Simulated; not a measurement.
# Cr2Li2Ge6, PBE0: a self-consistent calculation at fixed positions

Program: an electronic-structure code (development build), plane waves with its own PAW datasets. The cell is a known structure type with other elements put in, at an estimated volume. It was generated, and needn't be a real material.

## Input

Lengths are in Å, energies in eV and positions fractional. Keys for the starting density, mixing and convergence are left out.

```yaml
crystal:
  lattice:
    - [5.738408, 0.0, 0.0]
    - [-2.869204, 4.96961, 0.0]
    - [0.0, 0.0, 5.339238]
  atoms:
    - { symbol: Cr, position: [0.3333, 0.6667, 0.75] }
    - { symbol: Cr, position: [0.6666, 0.3333, 0.25] }
    - { symbol: Li, position: [0.0, 0.0, 0.0] }
    - { symbol: Li, position: [0.0, 0.0, 0.5] }
    - { symbol: Ge, position: [0.19308, 0.3862, 0.25] }
    - { symbol: Ge, position: [0.80688, 0.19308, 0.75] }
    - { symbol: Ge, position: [0.6138, 0.80688, 0.25] }
    - { symbol: Ge, position: [0.80692, 0.6138, 0.75] }
    - { symbol: Ge, position: [0.19312, 0.80692, 0.25] }
    - { symbol: Ge, position: [0.3862, 0.19312, 0.75] }
kpoints:
  mp_grid: { grid: [2, 2, 2], shift: [0, 0, 0] }
magnetization:
  spin_polarized: false
scf:
  occupations: { method: cold, width: 0.0157 }
hamiltonian:
  pseudopotentials: { kind: paw }
  xc: pbe0
basis:
  ecutwfc: 420
```

## Result

The hybrid ran on the mesh above. Its free energy and density were then corrected to a 4×4×4 mesh, by adding the change that a PBE run showed between the two meshes.

- Free energy: -32929.8562 eV per cell, -3292.9856 eV per atom (its zero depends on the PAW datasets)
- Valence electrons: 118
- k-points at the start of the run: 8
- Spin: not polarised

Electrons near each atom are the smooth valence density's integral over a sphere (radii in Å: Cr 1.40, Li 1.40, Ge 1.40). The spheres may overlap, only waves up to 11 Å⁻¹ are summed, and the values aren't ionic charges.

| Atom | Electrons |
|---|---|
| Cr 1 | 12.96 |
| Cr 2 | 12.96 |
| Li 3 | 3.61 |
| Li 4 | 3.61 |
| Ge 5 | 13.10 |
| Ge 6 | 13.10 |
| Ge 7 | 13.10 |
| Ge 8 | 13.10 |
| Ge 9 | 13.10 |
| Ge 10 | 13.10 |

Long-wave Fourier components of the smooth valence density, as its integral over the cell times exp(-iG·r), in electrons:

| h k l | d, Å | Re | Im |
|---|---|---|---|
| 0 1 0 | 4.970 | -8.34 | 0.00 |
| 1 0 0 | 4.970 | -8.35 | 0.00 |
| 1 -1 0 | 4.970 | -8.35 | 0.00 |
| 0 1 1 | 3.638 | 7.87 | 0.00 |
| 0 1 -1 | 3.638 | -7.87 | 0.00 |
| 1 0 1 | 3.638 | -7.88 | 0.01 |
| 1 0 -1 | 3.638 | 7.88 | -0.01 |
| 1 -1 1 | 3.638 | 7.88 | -0.01 |
| 1 -1 -1 | 3.638 | -7.88 | 0.01 |
| 1 1 0 | 2.869 | 7.43 | 0.01 |
| 1 -2 0 | 2.869 | 7.43 | 0.01 |
| 2 -1 0 | 2.869 | 7.43 | 0.01 |
| 0 0 2 | 2.670 | -67.8 | 0.00 |
| 0 2 0 | 2.485 | -28.2 | 0.00 |

This state isn't known to be the ground state.
